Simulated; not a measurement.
# Rb2Cl6V2, RPBE: a self-consistent calculation at fixed positions

Program: an electronic-structure code (development build), plane waves with its own PAW datasets. The cell is a slab in vacuum. It was generated, and needn't be a real material.

## Input

Lengths are in Å, energies in eV and positions fractional. Keys for the starting density, mixing and convergence are left out.

```yaml
crystal:
  lattice:
    - [6.993374, 0.0, 0.0]
    - [0.07943, 5.972048, 0.0]
    - [0.0, 0.0, 20.9574412]
  atoms:
    - { symbol: Rb, position: [0.285451, 0.769347, 0.59441614] }
    - { symbol: Rb, position: [0.22345, 0.256074, 0.40558387] }
    - { symbol: Cl, position: [0.021204, 0.246413, 0.55284567] }
    - { symbol: Cl, position: [0.989214, 0.781181, 0.45564827] }
    - { symbol: Cl, position: [0.760327, 0.240126, 0.41018233] }
    - { symbol: Cl, position: [0.50461, 0.74138, 0.46341959] }
    - { symbol: Cl, position: [0.513273, 0.296137, 0.5490594] }
    - { symbol: Cl, position: [0.772139, 0.781095, 0.58771125] }
    - { symbol: V, position: [0.733074, 0.010318, 0.50105023] }
    - { symbol: V, position: [0.744506, 0.502461, 0.50374617] }
kpoints:
  mp_grid: { grid: [3, 3, 1], shift: [0.0, 0.0, 0.0] }
magnetization:
  spin_polarized: false
scf:
  occupations: { method: gaussian, width: 0.2532 }
  lower_state_search: "off"
hamiltonian:
  pseudopotentials: { kind: paw }
  xc: rpbe
efield:
  axis: 3
  dipole_correction: true
  amplitude: 0.167
basis:
  ecutwfc: 420
```

## Result

- Free energy: -18893.4727 eV per cell, -1889.3473 eV per atom (its zero depends on the PAW datasets)
- Energy extrapolated to zero smearing: -18893.2000 eV per cell
- Valence electrons: 86
- k-points at the start of the run: 5
- Spin: not polarised

Electrons near each atom are the smooth valence density's integral over a sphere (radii in Å: Rb 1.40, Cl 1.28, V 1.40). The spheres may overlap, only waves up to 11 Å⁻¹ are summed, and the values aren't ionic charges.

| Atom | Electrons |
|---|---|
| Rb 1 | 7.45 |
| Rb 2 | 7.44 |
| Cl 3 | 6.22 |
| Cl 4 | 6.27 |
| Cl 5 | 6.29 |
| Cl 6 | 6.33 |
| Cl 7 | 6.33 |
| Cl 8 | 6.33 |
| V 9 | 12.23 |
| V 10 | 12.19 |

Long-wave Fourier components of the smooth valence density, as its integral over the cell times exp(-iG·r), in electrons:

| h k l | d, Å | Re | Im |
|---|---|---|---|
| 0 0 1 | 20.957 | -78.6 | 1.15 |
| 0 0 2 | 10.479 | 59.3 | -2.12 |
| 1 0 0 | 6.993 | -0.74 | 21.7 |
| 0 0 3 | 6.986 | -35.3 | 2.71 |
| 1 0 1 | 6.633 | 0.99 | -23.5 |
| 1 0 -1 | 6.633 | 0.98 | -20.5 |
| 0 1 0 | 5.972 | 1.36 | -0.62 |
| 1 0 2 | 5.816 | -1.54 | 24.9 |
| 1 0 -2 | 5.816 | -1.73 | 20.1 |
| 0 1 1 | 5.743 | -8.23 | 0.43 |
| 0 1 -1 | 5.743 | 6.12 | 0.22 |
| 0 0 4 | 5.239 | 14.4 | -2.78 |
| 0 1 2 | 5.189 | 10.3 | 0.48 |
| 0 1 -2 | 5.189 | -9.74 | 0.38 |

This state isn't known to be the ground state.
